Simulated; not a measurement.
# NaTaH3, r2SCAN: a self-consistent calculation at fixed positions

Program: an electronic-structure code (development build), plane waves with its own PAW datasets. The cell is a known structure type with other elements put in, at an estimated volume. It was generated, and needn't be a real material.

## Input

Lengths are in Å, energies in eV and positions fractional. Keys for the starting density, mixing and convergence are left out.

```yaml
crystal:
  lattice:
    - [3.487242, 0.0, 0.0]
    - [0.0, 3.487242, 0.0]
    - [0.0, 0.0, 3.487242]
  atoms:
    - { symbol: Na, position: [0.5, 0.5, 0.5] }
    - { symbol: Ta, position: [0.0, 0.0, 0.0] }
    - { symbol: H, position: [0.0, 0.0, 0.5] }
    - { symbol: H, position: [0.5, 0.0, 0.0] }
    - { symbol: H, position: [0.0, 0.5, 0.0] }
kpoints:
  mp_grid: { grid: [5, 5, 5], shift: [0.0, 0.0, 0.0] }
magnetization:
  spin_polarized: false
scf:
  occupations: { method: fermi_dirac }
  lower_state_search: "off"
hamiltonian:
  pseudopotentials: { kind: paw }
  xc: r2scan
basis:
  ecutwfc: 500
```

## Result

- Free energy: -11479.3738 eV per cell, -2295.8748 eV per atom (its zero depends on the PAW datasets)
- Energy extrapolated to zero smearing: -11479.3584 eV per cell
- Valence electrons: 25
- k-points at the start of the run: 10
- Spin: not polarised

Electrons near each atom are the smooth valence density's integral over a sphere (radii in Å: Na 1.40, Ta 1.40, H 0.66). The spheres may overlap, only waves up to 11 Å⁻¹ are summed, and the values aren't ionic charges.

| Atom | Electrons |
|---|---|
| Na 1 | 8.61 |
| Ta 2 | 11.66 |
| H 3 | 0.83 |
| H 4 | 0.83 |
| H 5 | 0.83 |

Long-wave Fourier components of the smooth valence density, as its integral over the cell times exp(-iG·r), in electrons:

| h k l | d, Å | Re | Im |
|---|---|---|---|
| 0 0 1 | 3.487 | 1.40 | 0.00 |
| 0 1 0 | 3.487 | 1.40 | 0.00 |
| 1 0 0 | 3.487 | 1.40 | 0.00 |
| 0 1 1 | 2.466 | 10.5 | 0.00 |
| 0 1 -1 | 2.466 | 10.5 | 0.00 |
| 1 0 1 | 2.466 | 10.5 | 0.00 |
| 1 0 -1 | 2.466 | 10.5 | 0.00 |
| 1 1 0 | 2.466 | 10.5 | 0.00 |
| 1 -1 0 | 2.466 | 10.5 | 0.00 |
| 1 1 1 | 2.013 | -3.31 | 0.00 |
| 1 1 -1 | 2.013 | -3.31 | 0.00 |
| 1 -1 1 | 2.013 | -3.31 | 0.00 |
| 1 -1 -1 | 2.013 | -3.31 | 0.00 |
| 0 0 2 | 1.744 | 8.57 | 0.00 |

This state isn't known to be the ground state.
